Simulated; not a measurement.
# Si2HoRe2, BLYP: a self-consistent calculation at fixed positions

Program: an electronic-structure code (development build), plane waves with its own PAW datasets. The cell is a known structure type with other elements put in, then strained and with its atoms displaced. It was generated, and needn't be a real material.

## Input

Lengths are in Å, energies in eV and positions fractional. Keys for the starting density, mixing and convergence are left out.

```yaml
crystal:
  lattice:
    - [-0.002528, 3.897228, -0.011156]
    - [3.88577, -0.002528, -0.004695]
    - [1.948015, 1.962546, -5.30339]
  atoms:
    - { symbol: Si, position: [0.391199, 0.397084, 0.218291] }
    - { symbol: Si, position: [0.627517, 0.617398, 0.76597] }
    - { symbol: Ho, position: [0.003982, 0.983792, 0.025233] }
    - { symbol: Re, position: [0.731122, 0.268085, 0.505302] }
    - { symbol: Re, position: [0.257626, 0.770675, 0.498658] }
kpoints:
  mp_grid: { grid: [5, 5, 4], shift: [0.5, 0.0, 0.5] }
magnetization:
  spin_polarized: false
scf:
  occupations: { method: gaussian, width: 0.2552 }
  lower_state_search: "off"
hamiltonian:
  pseudopotentials: { kind: paw }
  xc: blyp
basis:
  ecutwfc: 420
```

## Result

- Free energy: -34404.3531 eV per cell, -6880.8706 eV per atom (its zero depends on the PAW datasets)
- Energy extrapolated to zero smearing: -34404.0040 eV per cell
- Valence electrons: 59
- k-points at the start of the run: 50
- Spin: not polarised

Electrons near each atom are the smooth valence density's integral over a sphere (radii in Å: Si 1.40, Ho 1.40, Re 1.40). The spheres may overlap, only waves up to 11 Å⁻¹ are summed, and the values aren't ionic charges.

| Atom | Electrons |
|---|---|
| Si 1 | 4.14 |
| Si 2 | 4.27 |
| Ho 3 | 19.12 |
| Re 4 | 14.06 |
| Re 5 | 14.05 |

Long-wave Fourier components of the smooth valence density, as its integral over the cell times exp(-iG·r), in electrons:

| h k l | d, Å | Re | Im |
|---|---|---|---|
| 0 0 1 | 5.295 | -6.08 | -2.48 |
| 1 0 1 | 3.664 | 13.6 | -2.77 |
| 0 1 1 | 3.651 | 13.0 | -0.92 |
| 1 0 0 | 3.651 | 11.1 | -0.29 |
| 0 1 0 | 3.645 | 12.7 | 1.68 |
| 1 -1 0 | 2.753 | -0.33 | -4.03 |
| 1 1 1 | 2.750 | -0.39 | 0.35 |
| 0 0 2 | 2.648 | 24.4 | -4.39 |
| 1 0 2 | 2.624 | 11.8 | -4.10 |
| 0 1 2 | 2.616 | 12.4 | -2.48 |
| 0 1 -1 | 2.610 | 12.2 | 3.13 |
| 1 0 -1 | 2.609 | 14.5 | 1.59 |
| 1 1 2 | 2.446 | 24.0 | -4.16 |
| 1 -1 1 | 2.445 | 23.9 | -1.38 |

This state isn't known to be the ground state.
